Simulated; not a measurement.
# InPbLi2O4, PBE with spin-orbit coupling: a self-consistent calculation at fixed positions

Program: an electronic-structure code (development build), plane waves with its own PAW datasets. The cell is a crystal's, with a point defect. It was generated, and needn't be a real material.

## Input

Lengths are in Å, energies in eV and positions fractional. Keys for the starting density, mixing and convergence are left out.

```yaml
crystal:
  lattice:
    - [0.001183, 4.421403, 0.002582]
    - [4.434079, 0.001183, -0.002688]
    - [2.220501, 2.208537, -4.727237]
  atoms:
    - { symbol: In, position: [0.969197, 0.998196, 0.01494] }
    - { symbol: Pb, position: [0.720972, 0.264941, 0.515651] }
    - { symbol: Li, position: [0.454091, 0.491903, 0.03101] }
    - { symbol: Li, position: [0.269848, 0.761738, 0.50021] }
    - { symbol: O, position: [0.273731, 0.257736, 0.491075] }
    - { symbol: O, position: [0.990953, 0.49015, 0.021193] }
    - { symbol: O, position: [0.487097, 0.980832, 0.99927] }
    - { symbol: O, position: [0.742285, 0.769718, 0.499151] }
kpoints:
  mp_grid: { grid: [5, 5, 4], shift: [0.5, 0.5, 0.0] }
magnetization:
  noncollinear: true
  spin_orbit: true
scf:
  occupations: { method: gaussian, width: 0.1313 }
hamiltonian:
  pseudopotentials: { kind: paw_fr }
  xc: pbe
basis:
  ecutwfc: 420
```

## Result

- Free energy: -20224.7170 eV per cell, -2528.0896 eV per atom (its zero depends on the PAW datasets)
- Energy extrapolated to zero smearing: -20224.7147 eV per cell
- Valence electrons: 57
- k-points at the start of the run: 51
- Spin: spinor wavefunctions, with every site's spin moment under 0.01 μB

Electrons near each atom are the smooth valence density's integral over a sphere (radii in Å: In 1.40, Pb 1.40, Li 1.40, O 0.95). The spheres may overlap, only waves up to 11 Å⁻¹ are summed, and the values aren't ionic charges.

| Atom | Electrons |
|---|---|
| In 1 | 11.47 |
| Pb 2 | 12.30 |
| Li 3 | 3.04 |
| Li 4 | 2.95 |
| O 5 | 5.66 |
| O 6 | 5.64 |
| O 7 | 5.65 |
| O 8 | 5.65 |

Long-wave Fourier components of the smooth valence density, as its integral over the cell times exp(-iG·r), in electrons:

| h k l | d, Å | Re | Im |
|---|---|---|---|
| 0 0 1 | 4.727 | -0.52 | -1.40 |
| 0 1 1 | 4.016 | 7.94 | 7.78 |
| 0 1 0 | 4.013 | 6.61 | -7.01 |
| 1 0 0 | 4.007 | 3.94 | 8.22 |
| 1 0 1 | 4.003 | 8.75 | -7.44 |
| 1 1 1 | 3.132 | -0.04 | -0.23 |
| 1 -1 0 | 3.130 | -0.03 | 0.41 |
| 1 -1 -1 | 2.612 | -0.49 | 4.42 |
| 1 1 2 | 2.611 | 0.29 | -0.70 |
| 1 1 0 | 2.611 | 0.11 | 1.93 |
| 1 -1 1 | 2.608 | 0.20 | 1.85 |
| 0 1 2 | 2.570 | 3.82 | -3.54 |
| 1 0 -1 | 2.568 | 7.57 | -2.91 |
| 0 1 -1 | 2.567 | 4.58 | 4.51 |

This state isn't known to be the ground state.
